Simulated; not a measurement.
# SnTiPt, a composed functional: a self-consistent calculation at fixed positions

Program: an electronic-structure code (development build), plane waves with its own PAW datasets. The cell is strained, with displaced atoms. It was generated, and needn't be a real material.

## Input

Lengths are in Å, energies in eV and positions fractional. Keys for the starting density, mixing and convergence are left out.

```yaml
crystal:
  lattice:
    - [-0.031769, 3.109764, 3.105635]
    - [3.163746, -0.00291, 3.076776]
    - [3.160153, 3.077312, 0.000683]
  atoms:
    - { symbol: Sn, position: [0.539358, 0.487118, 0.459932] }
    - { symbol: Ti, position: [0.982122, 0.011998, 0.996186], spin: 1.0 }
    - { symbol: Pt, position: [0.247307, 0.273421, 0.216971] }
kpoints:
  mp_grid: { grid: [3, 3, 3], shift: [0, 0, 0] }
magnetization:
  spin_polarized: true
scf:
  occupations: { method: fermi_dirac }
hamiltonian:
  pseudopotentials: { kind: paw }
  xc:
    exchange: pbe
    correlation: pbe
    exx: [{ coeff: 0.391, omega: 0.513 }, { coeff: 0.1 }]
basis:
  ecutwfc: 420
```

## Result

The hybrid ran on the mesh above. Its free energy and density were then corrected to a 5×5×5 mesh, by adding the change that a PBE run showed between the two meshes.

- Free energy: -21057.3597 eV per cell, -7019.1199 eV per atom (its zero depends on the PAW datasets)
- Valence electrons: 44
- k-points at the start of the run: 14
- Spin: collinear, with every site's spin moment under 0.01 μB

Electrons near each atom are the smooth valence density's integral over a sphere (radii in Å: Sn 1.40, Ti 1.40, Pt 1.40). The spheres may overlap, only waves up to 11 Å⁻¹ are summed, and the values aren't ionic charges.

| Atom | Electrons |
|---|---|
| Sn 1 | 12.45 |
| Ti 2 | 10.68 |
| Pt 3 | 17.30 |

Long-wave Fourier components of the smooth valence density, as the integral over the cell of the density times exp(-iG·r), in electrons:

| h k l | d, Å | Re | Im |
|---|---|---|---|
| 1 0 0 | 3.639 | -0.79 | -9.46 |
| 0 1 0 | 3.594 | -3.08 | -13.8 |
| 1 1 1 | 3.591 | -2.18 | 12.3 |
| 0 0 1 | 3.589 | 1.68 | -14.5 |
| 0 1 1 | 3.178 | 4.11 | 1.70 |
| 1 0 1 | 3.095 | 4.71 | -1.46 |
| 1 1 0 | 3.091 | 4.46 | 0.35 |
| 1 -1 0 | 2.230 | 18.4 | 0.32 |
| 1 0 -1 | 2.225 | 18.0 | -3.79 |
| 1 2 1 | 2.206 | 18.5 | 0.39 |
| 1 1 2 | 2.205 | 18.0 | 4.48 |
| 2 1 1 | 2.197 | 18.3 | 0.67 |
| 0 1 -1 | 2.177 | 17.8 | -4.02 |
| 1 -1 -1 | 1.919 | 0.56 | 9.18 |

This state isn't known to be the ground state.
